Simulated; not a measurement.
# I8Tl4Ag4Cl, PBE: a self-consistent calculation at fixed positions

Program: an electronic-structure code (development build), plane waves with its own PAW datasets. The cell is a crystal's, with a point defect. It was generated, and needn't be a real material.

## Input

Lengths are in Å, energies in eV and positions fractional. Keys for the starting density, mixing and convergence are left out.

```yaml
crystal:
  lattice:
    - [-8.544177, 0.050607, 7.882382]
    - [4.321776, -4.300965, 3.96774]
    - [4.310398, 4.328817, 4.010452]
  atoms:
    - { symbol: I, position: [0.411658, 0.891403, 0.29049] }
    - { symbol: I, position: [0.918056, 0.40351, 0.794433] }
    - { symbol: I, position: [0.332985, 0.48704, 0.8459] }
    - { symbol: I, position: [0.839464, 0.966702, 0.344347] }
    - { symbol: I, position: [0.097553, 0.572239, 0.238999] }
    - { symbol: I, position: [0.603779, 0.099249, 0.727614] }
    - { symbol: I, position: [0.166092, 0.020259, 0.653545] }
    - { symbol: I, position: [0.666977, 0.523086, 0.1589] }
    - { symbol: Tl, position: [0.128875, 0.095462, 0.14116] }
    - { symbol: Tl, position: [0.621422, 0.617997, 0.643159] }
    - { symbol: Tl, position: [0.378739, 0.387392, 0.360865] }
    - { symbol: Tl, position: [0.873289, 0.870899, 0.892337] }
    - { symbol: Ag, position: [0.385698, 0.884793, 0.870055] }
    - { symbol: Ag, position: [0.89732, 0.360109, 0.390157] }
    - { symbol: Ag, position: [0.134202, 0.610253, 0.62862] }
    - { symbol: Ag, position: [0.610315, 0.121873, 0.110502] }
    - { symbol: Cl, position: [0.519918, 0.359229, 0.835003] }
kpoints:
  mp_grid: { grid: [2, 3, 3], shift: [0.5, 0.0, 0.0] }
magnetization:
  spin_polarized: false
scf:
  occupations: { method: gaussian, width: 0.1065 }
  lower_state_search: "off"
hamiltonian:
  pseudopotentials: { kind: paw }
  xc: pbe
basis:
  ecutwfc: 420
```

## Result

- Free energy: -137324.1526 eV per cell, -8077.8913 eV per atom (its zero depends on the PAW datasets)
- Energy extrapolated to zero smearing: -137324.1275 eV per cell
- Valence electrons: 271
- k-points at the start of the run: 9
- Spin: not polarised

Electrons near each atom are the smooth valence density's integral over a sphere (radii in Å: I 1.40, Tl 1.40, Ag 1.40, Cl 1.28). The spheres may overlap, only waves up to 11 Å⁻¹ are summed, and the values aren't ionic charges.

| Atom | Electrons |
|---|---|
| I 1 | 15.07 |
| I 2 | 15.06 |
| I 3 | 15.15 |
| I 4 | 15.05 |
| I 5 | 15.08 |
| I 6 | 15.13 |
| I 7 | 15.06 |
| I 8 | 15.07 |
| Tl 9 | 11.10 |
| Tl 10 | 11.34 |
| Tl 11 | 11.11 |
| Tl 12 | 11.10 |
| Ag 13 | 17.86 |
| Ag 14 | 17.86 |
| Ag 15 | 17.92 |
| Ag 16 | 17.96 |
| Cl 17 | 6.57 |

Long-wave Fourier components of the smooth valence density, as its integral over the cell times exp(-iG·r), in electrons:

| h k l | d, Å | Re | Im |
|---|---|---|---|
| 1 0 0 | 11.588 | -6.96 | -2.55 |
| 0 0 1 | 6.967 | 3.51 | 6.18 |
| 0 1 0 | 6.930 | -4.85 | -4.45 |
| 1 -1 0 | 6.096 | -43.1 | 3.74 |
| 1 0 -1 | 6.079 | -45.2 | 12.2 |
| 1 0 1 | 5.868 | -9.03 | -1.73 |
| 0 1 1 | 5.859 | 3.92 | -5.91 |
| 1 1 0 | 5.810 | 1.69 | 3.60 |
| 2 0 0 | 5.794 | 8.39 | -3.69 |
| 1 -1 -1 | 5.404 | -1.90 | -4.76 |
| 1 1 1 | 5.068 | -3.37 | 8.53 |
| 2 -1 0 | 4.569 | 1.22 | 13.2 |
| 2 0 -1 | 4.545 | -0.45 | 0.32 |
| 2 0 1 | 4.370 | 6.07 | -0.82 |

This state isn't known to be the ground state.
